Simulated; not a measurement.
# Cr2Cl4, a composed functional: a self-consistent calculation at fixed positions

Program: an electronic-structure code (development build), plane waves with its own PAW datasets. The cell is strained, with displaced atoms. It was generated, and needn't be a real material. It carries a charge of -1 e.

## Input

Lengths are in Å, energies in eV and positions fractional. Keys for the starting density, mixing and convergence are left out.

```yaml
crystal:
  lattice:
    - [6.08805, -0.017692, 0.012888]
    - [-0.019617, 6.962063, -0.006901]
    - [0.007525, -0.003634, 3.617003]
  atoms:
    - { symbol: Cr, position: [0.00232, 0.024486, 0.047984], spin: 3.0 }
    - { symbol: Cr, position: [0.530382, 0.525475, 0.529903], spin: -3.0 }
    - { symbol: Cl, position: [0.273911, 0.36541, 0.025395] }
    - { symbol: Cl, position: [0.722817, 0.643407, 0.996054] }
    - { symbol: Cl, position: [0.774483, 0.126001, 0.445462] }
    - { symbol: Cl, position: [0.203701, 0.879622, 0.456545] }
kpoints:
  mp_grid: { grid: [3, 3, 5], shift: [0, 0, 0] }
magnetization:
  spin_polarized: true
scf:
  occupations: { method: fermi_dirac, width: 0.0194 }
hamiltonian:
  pseudopotentials: { kind: paw }
  xc: { exchange: pbesol, correlation: pbesol, exx: { coeff: 0.397 } }
total_charge: -1
basis:
  ecutwfc: 420
```

## Result

- Free energy: -11007.5825 eV per cell, -1834.5971 eV per atom (its zero depends on the PAW datasets)
- Energy extrapolated to zero smearing: -11007.5825 eV per cell
- Valence electrons: 57
- k-points at the start of the run: 23
- Spin: collinear
- Total spin moment of the cell: about -1.0 μB

Electrons near each atom are the smooth valence density's integral over a sphere (radii in Å: Cr 1.40, Cl 1.28). The spheres may overlap, only waves up to 11 Å⁻¹ are summed, and the values aren't ionic charges. The spin moments are the program's own, from other spheres that don't overlap.

| Atom | Electrons | Spin moment, μB |
|---|---|---|
| Cr 1 | 13.31 | 3.22 |
| Cr 2 | 13.32 | -3.80 |
| Cl 3 | 6.29 | -0.01 |
| Cl 4 | 6.42 | -0.02 |
| Cl 5 | 6.40 | -0.01 |
| Cl 6 | 6.37 | -0.01 |

Long-wave Fourier components of the smooth valence density, as the integral over the cell of the density times exp(-iG·r), in electrons:

| h k l | d, Å | Re | Im |
|---|---|---|---|
| 0 1 0 | 6.962 | 0.62 | 0.16 |
| 1 0 0 | 6.088 | 0.76 | 2.33 |
| 1 -1 0 | 4.596 | 26.6 | 1.10 |
| 1 1 0 | 4.570 | 23.8 | -5.30 |
| 0 0 1 | 3.617 | -0.10 | -4.47 |
| 0 2 0 | 3.481 | 18.3 | -6.25 |
| 0 1 -1 | 3.212 | 10.0 | 3.37 |
| 0 1 1 | 3.207 | 7.03 | -8.90 |
| 1 0 1 | 3.115 | 14.9 | -7.09 |
| 1 0 -1 | 3.104 | 16.5 | 3.17 |
| 2 0 0 | 3.044 | 5.18 | -4.91 |
| 1 -2 0 | 3.029 | -14.1 | 0.32 |
| 1 2 0 | 3.014 | 14.6 | 1.67 |
| 1 -1 1 | 2.849 | 9.13 | 1.73 |

This state isn't known to be the ground state.
